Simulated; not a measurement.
# C2, RPBE: a self-consistent calculation at fixed positions

Program: an electronic-structure code (development build), plane waves with its own PAW datasets. The cell is a known structure type with other elements put in, then strained and with its atoms displaced. It was generated, and needn't be a real material.

## Input

Lengths are in Å, energies in eV and positions fractional. Keys for the starting density, mixing and convergence are left out.

```yaml
crystal:
  lattice:
    - [2.92345, -0.027828, 0.031095]
    - [-0.027828, 2.901738, 0.037934]
    - [0.031095, 0.037934, 2.878861]
  atoms:
    - { symbol: C, position: [0.978641, 0.022467, 0.020266] }
    - { symbol: C, position: [0.502998, 0.519465, 0.508841] }
kpoints:
  mp_grid: { grid: [6, 6, 6], shift: [0.0, 0.0, 0.5] }
magnetization:
  spin_polarized: false
scf:
  occupations: { method: fermi_dirac, width: 0.0282 }
  lower_state_search: "off"
hamiltonian:
  pseudopotentials: { kind: paw }
  xc: rpbe
basis:
  ecutwfc: 420
```

## Result

- Free energy: -494.2247 eV per cell, -247.1123 eV per atom (its zero depends on the PAW datasets)
- Energy extrapolated to zero smearing: -494.2234 eV per cell
- Valence electrons: 8
- k-points at the start of the run: 108
- Spin: not polarised

Electrons near each atom are the smooth valence density's integral over a sphere (radii in Å: C 1.06). The spheres may overlap, only waves up to 11 Å⁻¹ are summed, and the values aren't ionic charges.

| Atom | Electrons |
|---|---|
| C 1 | 2.93 |
| C 2 | 2.93 |

Long-wave Fourier components of the smooth valence density, as its integral over the cell times exp(-iG·r), in electrons:

| h k l | d, Å | Re | Im |
|---|---|---|---|
| 1 0 0 | 2.922 | -0.02 | 0.30 |
| 0 1 0 | 2.901 | -0.01 | -0.04 |
| 0 0 1 | 2.878 | -0.01 | -0.14 |
| 1 -1 0 | 2.079 | 2.16 | 0.41 |
| 1 0 1 | 2.073 | 2.18 | -0.07 |
| 0 1 1 | 2.071 | 2.12 | -0.48 |
| 1 1 0 | 2.039 | 2.08 | -0.15 |
| 1 0 -1 | 2.029 | 2.03 | 0.30 |
| 0 1 -1 | 2.016 | 2.03 | -0.08 |
| 1 1 1 | 1.691 | 0.01 | 0.03 |
| 1 -1 -1 | 1.688 | -0.04 | 0.12 |
| 1 -1 1 | 1.683 | 0.00 | 0.05 |
| 1 1 -1 | 1.638 | 0.00 | 0.09 |
| 2 0 0 | 1.461 | 0.68 | 0.08 |

This state isn't known to be the ground state.
